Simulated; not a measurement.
# Ni2Sn2, HSE06: a self-consistent calculation at fixed positions

Program: an electronic-structure code (development build), plane waves with its own PAW datasets. The cell is a known structure type with other elements put in, then strained and with its atoms displaced. It was generated, and needn't be a real material.

## Input

Lengths are in Å, energies in eV and positions fractional. Keys for the starting density, mixing and convergence are left out.

```yaml
crystal:
  lattice:
    - [3.822629, -0.131565, -0.026772]
    - [-2.025253, 3.567935, 0.048025]
    - [-0.034943, 0.052205, 4.992965]
  atoms:
    - { symbol: Ni, position: [0.03628, 0.958353, 0.000942] }
    - { symbol: Ni, position: [0.062476, 0.047406, 0.491655] }
    - { symbol: Sn, position: [0.348784, 0.600762, 0.199452] }
    - { symbol: Sn, position: [0.574452, 0.303647, 0.746156] }
kpoints:
  mp_grid: { grid: [4, 3, 2], shift: [0, 0, 0] }
magnetization:
  spin_polarized: false
scf:
  occupations: { method: fermi_dirac }
hamiltonian:
  pseudopotentials: { kind: paw }
  xc: hse06
basis:
  ecutwfc: 420
```

## Result

The hybrid ran on the mesh above. Its free energy and density were then corrected to a 6×5×4 mesh, by adding the change that a PBE run showed between the two meshes.

- Free energy: -23730.9160 eV per cell, -5932.7290 eV per atom (its zero depends on the PAW datasets)
- Valence electrons: 64
- k-points at the start of the run: 14
- Spin: not polarised

Electrons near each atom are the smooth valence density's integral over a sphere (radii in Å: Ni 1.38, Sn 1.40). The spheres may overlap, only waves up to 11 Å⁻¹ are summed, and the values aren't ionic charges.

| Atom | Electrons |
|---|---|
| Ni 1 | 18.30 |
| Ni 2 | 18.18 |
| Sn 3 | 12.46 |
| Sn 4 | 12.73 |

Long-wave Fourier components of the smooth valence density, as its integral over the cell times exp(-iG·r), in electrons:

| h k l | d, Å | Re | Im |
|---|---|---|---|
| 0 0 1 | 4.992 | 3.23 | -0.40 |
| 0 1 0 | 3.496 | 17.7 | -3.79 |
| 1 -1 0 | 3.448 | 26.1 | -8.19 |
| 1 0 0 | 3.260 | 14.2 | -11.9 |
| 0 1 1 | 2.890 | 9.88 | 11.8 |
| 1 -1 -1 | 2.866 | -16.6 | -0.75 |
| 0 1 -1 | 2.837 | -13.1 | 6.39 |
| 1 -1 1 | 2.809 | 13.3 | -4.08 |
| 1 0 -1 | 2.732 | 8.84 | 3.32 |
| 1 0 1 | 2.727 | -9.86 | -3.11 |
| 0 0 2 | 2.496 | 12.3 | -3.27 |
| 1 -2 0 | 2.051 | 26.9 | -8.30 |
| 0 1 2 | 2.050 | 27.9 | 5.71 |
| 1 -1 -2 | 2.043 | 17.8 | -6.15 |

This state isn't known to be the ground state.
